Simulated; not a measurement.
# O4AsBGa3YPd2, a composed functional: a self-consistent calculation at fixed positions

Program: an electronic-structure code (development build), plane waves with its own PAW datasets. The cell is a stack of two films. It was generated, and needn't be a real material.

## Input

Lengths are in Å, energies in eV and positions fractional. Keys for the starting density, mixing and convergence are left out.

```yaml
crystal:
  lattice:
    - [5.775707, 0.005004, 0.003136]
    - [0.003795, 4.363567, 0.002984]
    - [0.003836, 0.004814, 7.039565]
  atoms:
    - { symbol: O, position: [0.512864, 0.542143, 0.111465] }
    - { symbol: O, position: [0.860716, 0.04788, 0.143081] }
    - { symbol: O, position: [0.085018, 0.654854, 0.196828] }
    - { symbol: O, position: [0.243386, 0.101979, 0.186457] }
    - { symbol: As, position: [0.295346, 0.436697, 0.255402] }
    - { symbol: B, position: [0.045162, 0.942379, 0.249301] }
    - { symbol: Ga, position: [0.438081, 0.741044, 0.60421] }
    - { symbol: Ga, position: [0.941228, 0.742741, 0.603723] }
    - { symbol: Ga, position: [0.684841, 0.749415, 0.892344] }
    - { symbol: "Y", position: [0.191624, 0.253347, 0.885269] }
    - { symbol: Pd, position: [0.187296, 0.248659, 0.508159] }
    - { symbol: Pd, position: [0.686471, 0.249406, 0.700831] }
kpoints:
  mp_grid: { grid: [3, 4, 3], shift: [0.5, 0.5, 0.0] }
magnetization:
  spin_polarized: false
scf:
  occupations: { method: fermi_dirac }
  lower_state_search: "off"
hamiltonian:
  pseudopotentials: { kind: paw }
  xc: { exchange: { rpw86: 0.32, rpbe: 0.68 }, correlation: pbe }
basis:
  ecutwfc: 420
```

## Result

- Free energy: -36545.9473 eV per cell, -3045.4956 eV per atom (its zero depends on the PAW datasets)
- Energy extrapolated to zero smearing: -36545.8947 eV per cell
- Valence electrons: 128
- k-points at the start of the run: 18
- Spin: not polarised

Electrons near each atom are the smooth valence density's integral over a sphere (radii in Å: O 0.95, As 1.40, B 1.15, Ga 1.40, Y 1.40, Pd 1.40). The spheres may overlap, only waves up to 11 Å⁻¹ are summed, and the values aren't ionic charges.

| Atom | Electrons |
|---|---|
| O 1 | 5.79 |
| O 2 | 5.78 |
| O 3 | 6.18 |
| O 4 | 6.21 |
| As 5 | 17.76 |
| B 6 | 5.51 |
| Ga 7 | 12.06 |
| Ga 8 | 12.05 |
| Ga 9 | 12.11 |
| Y 10 | 8.89 |
| Pd 11 | 17.84 |
| Pd 12 | 17.36 |

Long-wave Fourier components of the smooth valence density, as its integral over the cell times exp(-iG·r), in electrons:

| h k l | d, Å | Re | Im |
|---|---|---|---|
| 0 0 1 | 7.040 | -12.8 | 9.79 |
| 1 0 0 | 5.776 | 0.03 | -14.2 |
| 1 0 1 | 4.468 | -35.0 | 4.24 |
| 1 0 -1 | 4.463 | 23.9 | 20.7 |
| 0 1 0 | 4.364 | -9.10 | -7.37 |
| 0 1 1 | 3.711 | -2.78 | 11.3 |
| 0 1 -1 | 3.707 | 4.64 | -1.45 |
| 0 0 2 | 3.520 | -9.75 | -27.6 |
| 1 1 0 | 3.485 | -8.32 | 6.93 |
| 1 -1 0 | 3.479 | 27.7 | 13.1 |
| 1 1 1 | 3.125 | 13.0 | -3.02 |
| 1 1 -1 | 3.121 | -9.36 | 0.82 |
| 1 -1 -1 | 3.119 | 0.27 | 14.1 |
| 1 -1 1 | 3.118 | 13.1 | -9.56 |

This state isn't known to be the ground state.
